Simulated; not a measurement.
# Lu2Si2Al, PBE: a self-consistent calculation at fixed positions

Program: an electronic-structure code (development build), plane waves with its own PAW datasets. The cell is a crystal's, with a point defect. It was generated, and needn't be a real material.

## Input

Lengths are in Å, energies in eV and positions fractional. Keys for the starting density, mixing and convergence are left out.

```yaml
crystal:
  lattice:
    - [-0.034191, 0.0001, 3.964764]
    - [4.123871, -2.81033, 1.946352]
    - [4.205584, 2.880967, -2.018271]
  atoms:
    - { symbol: Lu, position: [0.496532, 0.706357, 0.713924] }
    - { symbol: Si, position: [0.502412, 0.285058, 0.291201] }
    - { symbol: Si, position: [0.800479, 0.706907, 0.29257] }
    - { symbol: Lu, position: [0.199871, 0.291507, 0.710936] }
    - { symbol: Al, position: [0.985228, 0.998815, 0.00236] }
kpoints:
  mp_grid: { grid: [6, 4, 4], shift: [0.0, 0.5, 0.0] }
magnetization:
  spin_polarized: false
scf:
  occupations: { method: fermi_dirac }
  lower_state_search: "off"
hamiltonian:
  pseudopotentials: { kind: paw }
  xc: pbe
basis:
  ecutwfc: 420
```

## Result

- Free energy: -31272.6997 eV per cell, -6254.5399 eV per atom (its zero depends on the PAW datasets)
- Energy extrapolated to zero smearing: -31272.6497 eV per cell
- Valence electrons: 61
- k-points at the start of the run: 48
- Spin: not polarised

Electrons near each atom are the smooth valence density's integral over a sphere (radii in Å: Lu 1.40, Si 1.40, Al 1.40). The spheres may overlap, only waves up to 11 Å⁻¹ are summed, and the values aren't ionic charges.

| Atom | Electrons |
|---|---|
| Lu 1 | 23.05 |
| Si 2 | 3.05 |
| Si 3 | 3.56 |
| Lu 4 | 23.49 |
| Al 5 | 2.32 |

Long-wave Fourier components of the smooth valence density, as its integral over the cell times exp(-iG·r), in electrons:

| h k l | d, Å | Re | Im |
|---|---|---|---|
| 0 0 1 | 4.736 | -9.52 | 36.3 |
| 0 1 0 | 4.662 | -10.7 | -0.19 |
| 0 1 1 | 4.164 | 4.17 | -9.02 |
| 1 0 -1 | 3.604 | -15.4 | 15.8 |
| 1 1 0 | 3.556 | -13.7 | -17.2 |
| 1 0 0 | 3.253 | -12.5 | -16.1 |
| 1 1 -1 | 3.252 | -14.8 | 15.1 |
| 0 1 -1 | 2.845 | 2.63 | 8.32 |
| 1 0 -2 | 2.593 | 17.8 | 8.53 |
| 1 -1 -1 | 2.569 | 19.7 | -20.9 |
| 1 1 1 | 2.558 | 18.8 | -6.74 |
| 1 2 0 | 2.534 | 16.8 | 22.5 |
| 0 1 2 | 2.512 | 6.94 | 3.41 |
| 0 2 1 | 2.478 | 6.71 | -24.4 |

This state isn't known to be the ground state.
